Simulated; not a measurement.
# S16Ni8, r2SCAN: a self-consistent calculation at fixed positions

Program: an electronic-structure code (development build), plane waves with its own PAW datasets. The cell is a slab in vacuum. It was generated, and needn't be a real material.

## Input

Lengths are in Å, energies in eV and positions fractional. Keys for the starting density, mixing and convergence are left out.

```yaml
crystal:
  lattice:
    - [8.21964, 0.0, 0.0]
    - [-0.209909, -5.432526, 0.0]
    - [0.0, 0.0, 23.92299438]
  atoms:
    - { symbol: S, position: [0.549005, 0.379074, 0.39547507], spin: 0.0 }
    - { symbol: S, position: [0.041731, 0.389629, 0.55961864], spin: 0.0 }
    - { symbol: S, position: [0.575254, 0.904612, 0.4824317], spin: 0.0 }
    - { symbol: S, position: [0.050806, 0.874602, 0.6403359], spin: 0.0 }
    - { symbol: S, position: [0.180342, 0.636449, 0.4298952], spin: 0.0 }
    - { symbol: S, position: [0.661638, 0.640305, 0.600501], spin: 0.0 }
    - { symbol: S, position: [0.949434, 0.097465, 0.43972763], spin: 0.0 }
    - { symbol: S, position: [0.420715, 0.118719, 0.60059757], spin: 0.0 }
    - { symbol: S, position: [0.778595, 0.61788, 0.39249364], spin: 0.0 }
    - { symbol: S, position: [0.299497, 0.625043, 0.56434748], spin: 0.0 }
    - { symbol: S, position: [0.309432, 0.141147, 0.47800083], spin: 0.0 }
    - { symbol: S, position: [0.800227, 0.139122, 0.64104824], spin: 0.0 }
    - { symbol: S, position: [0.186856, 0.389687, 0.35602564], spin: 0.0 }
    - { symbol: S, position: [0.670187, 0.395315, 0.52168303], spin: 0.0 }
    - { symbol: S, position: [0.427914, 0.909925, 0.35530669], spin: 0.0 }
    - { symbol: S, position: [0.940641, 0.873383, 0.50740817], spin: 0.0 }
    - { symbol: Ni, position: [0.154125, 0.006215, 0.39282133], spin: 2.0 }
    - { symbol: Ni, position: [0.675981, 0.981893, 0.55808335], spin: -2.0 }
    - { symbol: Ni, position: [0.938556, 0.525453, 0.47537434], spin: 2.0 }
    - { symbol: Ni, position: [0.432408, 0.45996, 0.63559385], spin: -2.0 }
    - { symbol: Ni, position: [0.692811, 0.040274, 0.39356669], spin: 2.0 }
    - { symbol: Ni, position: [0.207944, 0.967944, 0.55720427], spin: -2.0 }
    - { symbol: Ni, position: [0.422288, 0.477525, 0.47251755], spin: 2.0 }
    - { symbol: Ni, position: [0.92179, 0.526505, 0.64469331], spin: -2.0 }
kpoints:
  mp_grid: { grid: [3, 4, 1], shift: [0.5, 0.5, 0.0] }
magnetization:
  spin_polarized: true
scf:
  occupations: { method: cold, width: 0.0367 }
hamiltonian:
  pseudopotentials: { kind: paw }
  xc: r2scan
efield:
  axis: 3
  dipole_correction: true
  amplitude: 0.182
basis:
  ecutwfc: 500
```

## Result

- Free energy: -61253.6270 eV per cell, -2552.2345 eV per atom (its zero depends on the PAW datasets)
- Energy extrapolated to zero smearing: -61253.6271 eV per cell
- Valence electrons: 240
- k-points at the start of the run: 6
- Spin: collinear

Electrons near each atom are the smooth valence density's integral over a sphere (radii in Å: S 1.32, Ni 1.38). The spheres may overlap, only waves up to 11 Å⁻¹ are summed, and the values aren't ionic charges. The spin moments are the program's own, from other spheres that don't overlap.

| Atom | Electrons | Spin moment, μB |
|---|---|---|
| S 1 | 5.36 | 0.01 |
| S 2 | 5.22 | -0.02 |
| S 3 | 5.41 | 0.07 |
| S 4 | 5.25 | 0.02 |
| S 5 | 5.41 | 0.04 |
| S 6 | 5.46 | -0.09 |
| S 7 | 5.69 | 0.02 |
| S 8 | 5.55 | -0.14 |
| S 9 | 5.24 | 0.01 |
| S 10 | 5.48 | 0.01 |
| S 11 | 5.48 | 0.02 |
| S 12 | 5.18 | 0.00 |
| S 13 | 5.20 | -0.05 |
| S 14 | 5.26 | 0.07 |
| S 15 | 5.08 | -0.14 |
| S 16 | 5.70 | 0.00 |
| Ni 17 | 17.94 | -0.14 |
| Ni 18 | 18.16 | -0.72 |
| Ni 19 | 17.99 | 0.80 |
| Ni 20 | 17.78 | -0.79 |
| Ni 21 | 17.54 | 0.93 |
| Ni 22 | 18.11 | 0.60 |
| Ni 23 | 18.02 | 0.67 |
| Ni 24 | 17.57 | -0.98 |

Long-wave Fourier components of the smooth valence density, as its integral over the cell times exp(-iG·r), in electrons:

| h k l | d, Å | Re | Im |
|---|---|---|---|
| 0 0 1 | 23.923 | -199 | 11.0 |
| 0 0 2 | 11.961 | 100 | -11.1 |
| 1 0 0 | 8.213 | -0.46 | -0.49 |
| 0 0 3 | 7.974 | -2.25 | -0.40 |
| 1 0 1 | 7.768 | -3.97 | 2.41 |
| 1 0 -1 | 7.768 | 6.62 | -0.49 |
| 1 0 2 | 6.771 | 2.08 | -0.25 |
| 1 0 -2 | 6.771 | -7.21 | -3.87 |
| 0 0 4 | 5.981 | -47.2 | 13.1 |
| 1 0 3 | 5.721 | 3.36 | -5.71 |
| 1 0 -3 | 5.721 | 0.05 | 11.6 |
| 0 1 0 | 5.433 | 0.94 | -0.40 |
| 0 1 1 | 5.298 | -6.90 | -22.9 |
| 0 1 -1 | 5.298 | 0.55 | 21.6 |

This state isn't known to be the ground state.
